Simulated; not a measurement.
# Mg3Tm3Sm3, PBE: a self-consistent calculation at fixed positions

Program: an electronic-structure code (development build), plane waves with its own PAW datasets. The cell is a known structure type with other elements put in, then strained and with its atoms displaced. It was generated, and needn't be a real material.

## Input

Lengths are in Å, energies in eV and positions fractional. Keys for the starting density, mixing and convergence are left out.

```yaml
crystal:
  lattice:
    - [3.771249, 6.5915, 0.019225]
    - [-3.843743, 6.633354, 0.078587]
    - [-0.036014, 0.034261, 4.570105]
  atoms:
    - { symbol: Mg, position: [0.244717, 0.761355, 0.504271] }
    - { symbol: Mg, position: [0.759162, 0.000616, 0.513911] }
    - { symbol: Mg, position: [0.997465, 0.240642, 0.506575] }
    - { symbol: Tm, position: [0.002872, 0.003091, 0.008352] }
    - { symbol: Tm, position: [0.339746, 0.336644, 0.50907] }
    - { symbol: Tm, position: [0.664984, 0.671232, 0.492479] }
    - { symbol: Sm, position: [0.58258, 0.419495, 0.01061] }
    - { symbol: Sm, position: [0.418663, 0.007834, 0.002902] }
    - { symbol: Sm, position: [0.001826, 0.563863, 0.996053] }
kpoints:
  mp_grid: { grid: [3, 3, 4], shift: [0.5, 0.5, 0.5] }
magnetization:
  spin_polarized: false
scf:
  occupations: { method: fermi_dirac }
  lower_state_search: "off"
hamiltonian:
  pseudopotentials: { kind: paw }
  xc: pbe
basis:
  ecutwfc: 420
```

## Result

- Free energy: -69223.6904 eV per cell, -7691.5212 eV per atom (its zero depends on the PAW datasets)
- Energy extrapolated to zero smearing: -69222.0930 eV per cell
- Valence electrons: 147
- k-points at the start of the run: 18
- Spin: not polarised

Electrons near each atom are the smooth valence density's integral over a sphere (radii in Å: Mg 1.40, Tm 1.40, Sm 1.40). The spheres may overlap, only waves up to 11 Å⁻¹ are summed, and the values aren't ionic charges.

| Atom | Electrons |
|---|---|
| Mg 1 | 9.10 |
| Mg 2 | 9.10 |
| Mg 3 | 9.11 |
| Tm 4 | 21.05 |
| Tm 5 | 21.07 |
| Tm 6 | 21.06 |
| Sm 7 | 13.81 |
| Sm 8 | 13.80 |
| Sm 9 | 13.79 |

Long-wave Fourier components of the smooth valence density, as its integral over the cell times exp(-iG·r), in electrons:

| h k l | d, Å | Re | Im |
|---|---|---|---|
| 0 1 0 | 6.629 | -0.53 | -1.92 |
| 1 1 0 | 6.612 | -0.03 | -1.13 |
| 1 0 0 | 6.568 | -1.17 | 0.02 |
| 0 0 1 | 4.569 | -8.57 | -0.22 |
| 1 2 0 | 3.833 | 35.1 | -5.55 |
| 1 -1 0 | 3.807 | 32.9 | -3.29 |
| 0 1 1 | 3.800 | 19.3 | -2.41 |
| 2 1 0 | 3.797 | 33.1 | 0.63 |
| 1 1 1 | 3.785 | 15.0 | -3.07 |
| 1 0 -1 | 3.762 | 18.4 | -1.12 |
| 1 0 1 | 3.740 | 21.0 | -0.38 |
| 1 1 -1 | 3.733 | 19.3 | -0.18 |
| 0 1 -1 | 3.726 | 16.7 | -2.08 |
| 0 2 0 | 3.315 | 13.5 | 0.59 |

This state isn't known to be the ground state.
